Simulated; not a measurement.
# Pr2Bi6Yb2, r2SCAN: a self-consistent calculation at fixed positions

Program: an electronic-structure code (development build), plane waves with its own PAW datasets. The cell is a known structure type with other elements put in, then strained and with its atoms displaced. It was generated, and needn't be a real material.

## Input

Lengths are in Å, energies in eV and positions fractional. Keys for the starting density, mixing and convergence are left out.

```yaml
crystal:
  lattice:
    - [4.218789, -0.094014, -0.089944]
    - [2.262209, -6.873316, 0.01852]
    - [0.221052, 0.096, -10.363335]
  atoms:
    - { symbol: Pr, position: [0.770879, 0.511604, 0.74974] }
    - { symbol: Pr, position: [0.242393, 0.489064, 0.255231] }
    - { symbol: Bi, position: [0.375933, 0.297176, 0.936737] }
    - { symbol: Bi, position: [0.652899, 0.707119, 0.433974] }
    - { symbol: Bi, position: [0.641773, 0.726243, 0.065927] }
    - { symbol: Bi, position: [0.362398, 0.283806, 0.565449] }
    - { symbol: Yb, position: [0.994329, 0.011665, 0.008696] }
    - { symbol: Yb, position: [0.997176, 0.989547, 0.502299] }
    - { symbol: Bi, position: [0.053727, 0.83004, 0.745445] }
    - { symbol: Bi, position: [0.914094, 0.178562, 0.246425] }
kpoints:
  mp_grid: { grid: [5, 3, 2], shift: [0.0, 0.0, 0.0] }
magnetization:
  spin_polarized: false
scf:
  occupations: { method: fermi_dirac }
  lower_state_search: standard
hamiltonian:
  pseudopotentials: { kind: paw }
  xc: r2scan
basis:
  ecutwfc: 500
```

## Result

- Free energy: -115976.4068 eV per cell, -11597.6407 eV per atom (its zero depends on the PAW datasets)
- Energy extrapolated to zero smearing: -115976.0098 eV per cell
- Valence electrons: 164
- k-points at the start of the run: 16
- Spin: not polarised

Electrons near each atom are the smooth valence density's integral over a sphere (radii in Å: Pr 1.40, Bi 1.40, Yb 1.40). The spheres may overlap, only waves up to 11 Å⁻¹ are summed, and the values aren't ionic charges.

| Atom | Electrons |
|---|---|
| Pr 1 | 10.45 |
| Pr 2 | 10.46 |
| Bi 3 | 12.99 |
| Bi 4 | 13.03 |
| Bi 5 | 12.97 |
| Bi 6 | 13.00 |
| Yb 7 | 22.26 |
| Yb 8 | 22.24 |
| Bi 9 | 13.10 |
| Bi 10 | 13.13 |

Long-wave Fourier components of the smooth valence density, as its integral over the cell times exp(-iG·r), in electrons:

| h k l | d, Å | Re | Im |
|---|---|---|---|
| 0 0 1 | 10.355 | -0.46 | -1.19 |
| 0 1 0 | 6.820 | 22.3 | -0.20 |
| 0 1 -1 | 5.749 | 5.04 | -2.39 |
| 0 1 1 | 5.644 | -3.73 | -3.64 |
| 0 0 2 | 5.177 | 31.0 | -3.70 |
| 0 1 -2 | 4.164 | 38.1 | 5.09 |
| 0 1 2 | 4.085 | 37.5 | -5.17 |
| 1 1 0 | 4.077 | 27.2 | 4.01 |
| 1 0 0 | 3.975 | 31.4 | 4.20 |
| 1 1 1 | 3.841 | -9.19 | -2.86 |
| 1 0 1 | 3.770 | 4.64 | 1.08 |
| 1 1 -1 | 3.748 | 11.0 | -0.38 |
| 1 0 -1 | 3.654 | -7.03 | 0.64 |
| 0 0 3 | 3.452 | 1.00 | -2.34 |

This state isn't known to be the ground state.
